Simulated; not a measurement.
# WSr2O6Co, a composed functional: a self-consistent calculation at fixed positions

Program: an electronic-structure code (development build), plane waves with its own PAW datasets. The cell matches entry 1541622 of the Crystallography Open Database, at 0.982 times its volume per atom.

## Input

Lengths are in Å, energies in eV and positions fractional. Keys for the starting density, mixing and convergence are left out.

```yaml
crystal:
  lattice:
    - [0.0, 3.928493, 3.928493]
    - [3.928493, 0.0, 3.928493]
    - [3.928493, 3.928493, 0.0]
  atoms:
    - { symbol: W, position: [0.0, 0.0, 0.0] }
    - { symbol: Sr, position: [0.25, 0.25, 0.25] }
    - { symbol: Sr, position: [0.75, 0.75, 0.75] }
    - { symbol: O, position: [0.75, 0.25, 0.25] }
    - { symbol: O, position: [0.25, 0.75, 0.25] }
    - { symbol: O, position: [0.25, 0.75, 0.75] }
    - { symbol: O, position: [0.75, 0.25, 0.75] }
    - { symbol: O, position: [0.25, 0.25, 0.75] }
    - { symbol: O, position: [0.75, 0.75, 0.25] }
    - { symbol: Co, position: [0.5, 0.5, 0.5] }
kpoints:
  mp_grid: { grid: [2, 2, 2], shift: [0, 0, 0] }
magnetization:
  spin_polarized: false
scf:
  occupations: { method: fermi_dirac }
hamiltonian:
  pseudopotentials: { kind: paw }
  xc:
    exchange: pbe
    correlation: pbe
    exx: { coeff: 0.17, omega: 0.169 }
basis:
  ecutwfc: 420
```

## Result

The hybrid ran on the mesh above. Its free energy and density were then corrected to a 4×4×4 mesh, by adding the change that a PBE run showed between the two meshes.

- Free energy: -26013.1618 eV per cell, -2601.3162 eV per atom (its zero depends on the PAW datasets)
- Valence electrons: 87
- k-points at the start of the run: 3
- Spin: not polarised

Electrons near each atom are the smooth valence density's integral over a sphere (radii in Å: W 1.40, Sr 1.40, O 0.95, Co 1.39). The spheres may overlap, only waves up to 11 Å⁻¹ are summed, and the values aren't ionic charges.

| Atom | Electrons |
|---|---|
| W 1 | 13.14 |
| Sr 2 | 8.02 |
| Sr 3 | 8.02 |
| O 4 | 5.75 |
| O 5 | 5.75 |
| O 6 | 5.75 |
| O 7 | 5.75 |
| O 8 | 5.75 |
| O 9 | 5.75 |
| Co 10 | 17.40 |

Long-wave Fourier components of the smooth valence density, as its integral over the cell times exp(-iG·r), in electrons:

| h k l | d, Å | Re | Im |
|---|---|---|---|
| 0 0 1 | 4.536 | -4.60 | 0.00 |
| 0 1 0 | 4.536 | -4.60 | 0.00 |
| 1 0 0 | 4.536 | -4.60 | 0.00 |
| 1 1 1 | 4.536 | -4.60 | 0.00 |
| 0 1 1 | 3.929 | 21.2 | 0.00 |
| 1 0 1 | 3.929 | 21.2 | 0.00 |
| 1 1 0 | 3.929 | 21.2 | 0.00 |
| 0 1 -1 | 2.778 | 18.3 | 0.00 |
| 1 0 -1 | 2.778 | 18.3 | 0.00 |
| 1 1 2 | 2.778 | 18.3 | 0.00 |
| 1 2 1 | 2.778 | 18.3 | 0.00 |
| 1 -1 0 | 2.778 | 18.3 | 0.00 |
| 2 1 1 | 2.778 | 18.3 | 0.00 |
| 0 1 2 | 2.369 | -5.72 | 0.00 |

This state isn't known to be the ground state.
